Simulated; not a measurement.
# HgO2Ca2Br2, r2SCAN: a self-consistent calculation at fixed positions

Program: an electronic-structure code (development build), plane waves with its own PAW datasets. The cell is a known structure type with other elements put in, at an estimated volume. It was generated, and needn't be a real material.

## Input

Lengths are in Å, energies in eV and positions fractional. Keys for the starting density, mixing and convergence are left out.

```yaml
crystal:
  lattice:
    - [0.0, 3.962136, 0.0]
    - [3.962136, 0.0, 0.0]
    - [1.981068, 1.981068, -8.826105]
  atoms:
    - { symbol: Hg, position: [0.0, 0.0, 0.0] }
    - { symbol: O, position: [0.5, 0.0, 0.0] }
    - { symbol: O, position: [0.0, 0.5, 0.0] }
    - { symbol: Ca, position: [0.4097, 0.4097, 0.1806] }
    - { symbol: Ca, position: [0.5903, 0.5903, 0.8194] }
    - { symbol: Br, position: [0.1707, 0.1707, 0.6586] }
    - { symbol: Br, position: [0.8293, 0.8293, 0.3414] }
kpoints:
  mp_grid: { grid: [5, 5, 2], shift: [0.5, 0.5, 0.5] }
magnetization:
  spin_polarized: false
scf:
  occupations: { method: fermi_dirac, width: 0.036 }
  lower_state_search: "off"
hamiltonian:
  pseudopotentials: { kind: paw }
  xc: r2scan
basis:
  ecutwfc: 500
```

## Result

- Free energy: -24199.6921 eV per cell, -3457.0989 eV per atom (its zero depends on the PAW datasets)
- Energy extrapolated to zero smearing: -24199.6889 eV per cell
- Valence electrons: 66
- k-points at the start of the run: 15
- Spin: not polarised

Electrons near each atom are the smooth valence density's integral over a sphere (radii in Å: Hg 1.40, O 0.95, Ca 1.40, Br 1.40). The spheres may overlap, only waves up to 11 Å⁻¹ are summed, and the values aren't ionic charges.

| Atom | Electrons |
|---|---|
| Hg 1 | 19.48 |
| O 2 | 5.84 |
| O 3 | 5.84 |
| Ca 4 | 8.39 |
| Ca 5 | 8.39 |
| Br 6 | 6.13 |
| Br 7 | 6.13 |

Long-wave Fourier components of the smooth valence density, as its integral over the cell times exp(-iG·r), in electrons:

| h k l | d, Å | Re | Im |
|---|---|---|---|
| 0 0 1 | 8.826 | 31.3 | 0.00 |
| 0 0 2 | 4.413 | 13.6 | 0.00 |
| 0 1 0 | 3.866 | 7.59 | 0.00 |
| 0 1 1 | 3.866 | 7.59 | 0.00 |
| 1 0 0 | 3.866 | 7.59 | 0.00 |
| 1 0 1 | 3.866 | 7.59 | 0.00 |
| 0 1 2 | 3.287 | 8.12 | 0.00 |
| 0 1 -1 | 3.287 | 8.12 | 0.00 |
| 1 0 2 | 3.287 | 8.12 | 0.00 |
| 1 0 -1 | 3.287 | 8.12 | 0.00 |
| 0 0 3 | 2.942 | 16.0 | 0.00 |
| 1 1 1 | 2.802 | 18.6 | 0.00 |
| 1 -1 0 | 2.802 | 18.6 | 0.00 |
| 1 1 0 | 2.670 | 4.81 | 0.00 |

This state isn't known to be the ground state.
